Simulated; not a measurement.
# CsCdBr3, PBE: a self-consistent calculation at fixed positions

Program: an electronic-structure code (development build), plane waves with its own PAW datasets. The cell is strained, with displaced atoms. It was generated, and needn't be a real material.

## Input

Lengths are in Å, energies in eV and positions fractional. Keys for the starting density, mixing and convergence are left out.

```yaml
crystal:
  lattice:
    - [5.381101, 0.029858, -0.166227]
    - [0.029858, 5.422066, -0.085788]
    - [-0.166227, -0.085788, 5.383673]
  atoms:
    - { symbol: Cs, position: [0.983633, 0.995918, 0.001237] }
    - { symbol: Cd, position: [0.511574, 0.484844, 0.500806] }
    - { symbol: Br, position: [0.987986, 0.497136, 0.520714] }
    - { symbol: Br, position: [0.521531, 0.978781, 0.493569] }
    - { symbol: Br, position: [0.497462, 0.497751, 0.99144] }
kpoints:
  mp_grid: { grid: [4, 4, 4], shift: [0.0, 0.0, 0.0] }
magnetization:
  spin_polarized: false
scf:
  occupations: { method: fermi_dirac }
  lower_state_search: "off"
hamiltonian:
  pseudopotentials: { kind: paw }
  xc: pbe
basis:
  ecutwfc: 420
```

## Result

- Free energy: -22280.6811 eV per cell, -4456.1362 eV per atom (its zero depends on the PAW datasets)
- Energy extrapolated to zero smearing: -22280.6804 eV per cell
- Valence electrons: 50
- k-points at the start of the run: 36
- Spin: not polarised

Electrons near each atom are the smooth valence density's integral over a sphere (radii in Å: Cs 1.40, Cd 1.40, Br 1.40). The spheres may overlap, only waves up to 11 Å⁻¹ are summed, and the values aren't ionic charges.

| Atom | Electrons |
|---|---|
| Cs 1 | 6.69 |
| Cd 2 | 18.69 |
| Br 3 | 6.15 |
| Br 4 | 6.13 |
| Br 5 | 6.14 |

Long-wave Fourier components of the smooth valence density, as its integral over the cell times exp(-iG·r), in electrons:

| h k l | d, Å | Re | Im |
|---|---|---|---|
| 0 1 0 | 5.420 | -16.5 | -0.94 |
| 0 0 1 | 5.374 | -16.4 | 0.82 |
| 1 0 0 | 5.373 | -16.4 | 2.94 |
| 1 0 -1 | 3.922 | 15.7 | -1.99 |
| 0 1 -1 | 3.877 | 15.6 | 2.09 |
| 1 1 0 | 3.834 | 15.6 | 0.65 |
| 1 -1 0 | 3.798 | 15.4 | -1.37 |
| 0 1 1 | 3.758 | 15.4 | 0.02 |
| 1 0 1 | 3.688 | 15.2 | -1.22 |
| 1 1 -1 | 3.223 | -0.90 | 0.60 |
| 1 -1 -1 | 3.133 | -1.23 | 1.99 |
| 1 -1 1 | 3.070 | -1.38 | 1.85 |
| 1 1 1 | 3.028 | -1.73 | 0.40 |
| 0 2 0 | 2.710 | 21.5 | 3.26 |

This state isn't known to be the ground state.
